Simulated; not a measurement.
# Br6Pr2, a composed functional: a self-consistent calculation at fixed positions

Program: an electronic-structure code (development build), plane waves with its own PAW datasets. The cell is strained, with displaced atoms. It was generated, and needn't be a real material.

## Input

Lengths are in Å, energies in eV and positions fractional. Keys for the starting density, mixing and convergence are left out.

```yaml
crystal:
  lattice:
    - [3.935852, 6.833466, -0.019906]
    - [-3.927339, 6.828551, 0.011099]
    - [-0.017278, -0.002834, 4.334871]
  atoms:
    - { symbol: Br, position: [0.305433, 0.087339, 0.299725] }
    - { symbol: Br, position: [0.933361, 0.352613, 0.74345] }
    - { symbol: Br, position: [0.613677, 0.285036, 0.26907] }
    - { symbol: Br, position: [0.705001, 0.947345, 0.715797] }
    - { symbol: Br, position: [0.078389, 0.616414, 0.233337] }
    - { symbol: Br, position: [0.376996, 0.706033, 0.765789] }
    - { symbol: Pr, position: [0.687994, 0.662919, 0.284735] }
    - { symbol: Pr, position: [0.329596, 0.330319, 0.752201] }
kpoints:
  mp_grid: { grid: [3, 3, 4], shift: [0.0, 0.5, 0.5] }
magnetization:
  spin_polarized: false
scf:
  occupations: { method: fermi_dirac }
  lower_state_search: "off"
hamiltonian:
  pseudopotentials: { kind: paw }
  xc:
    exchange: { pbe: { weight: 1.0, kappa: 1.03, mu: 0.1859 } }
    correlation: pbesol
basis:
  ecutwfc: 420
```

## Result

- Free energy: -30481.7114 eV per cell, -3810.2139 eV per atom (its zero depends on the PAW datasets)
- Energy extrapolated to zero smearing: -30481.1725 eV per cell
- Valence electrons: 68
- k-points at the start of the run: 18
- Spin: not polarised

Electrons near each atom are the smooth valence density's integral over a sphere (radii in Å: Br 1.40, Pr 1.40). The spheres may overlap, only waves up to 11 Å⁻¹ are summed, and the values aren't ionic charges.

| Atom | Electrons |
|---|---|
| Br 1 | 6.15 |
| Br 2 | 6.11 |
| Br 3 | 6.13 |
| Br 4 | 6.12 |
| Br 5 | 6.14 |
| Br 6 | 6.09 |
| Pr 7 | 10.28 |
| Pr 8 | 10.34 |

Long-wave Fourier components of the smooth valence density, as its integral over the cell times exp(-iG·r), in electrons:

| h k l | d, Å | Re | Im |
|---|---|---|---|
| 1 1 0 | 6.831 | -13.4 | 1.94 |
| 1 0 0 | 6.819 | -10.8 | -0.05 |
| 0 1 0 | 6.811 | -10.8 | -2.28 |
| 0 0 1 | 4.335 | -3.90 | 0.35 |
| 2 1 0 | 3.943 | 4.07 | -1.36 |
| 1 2 0 | 3.939 | 6.02 | 1.36 |
| 1 -1 0 | 3.932 | 4.39 | -0.05 |
| 1 0 -1 | 3.671 | -5.76 | -1.71 |
| 0 1 1 | 3.667 | 5.78 | 1.12 |
| 1 1 -1 | 3.662 | 7.39 | -0.22 |
| 1 1 1 | 3.658 | -3.06 | 3.15 |
| 0 1 -1 | 3.647 | -8.27 | -0.75 |
| 1 0 1 | 3.646 | 8.68 | -2.29 |
| 2 2 0 | 3.416 | -8.04 | -0.01 |

This state isn't known to be the ground state.
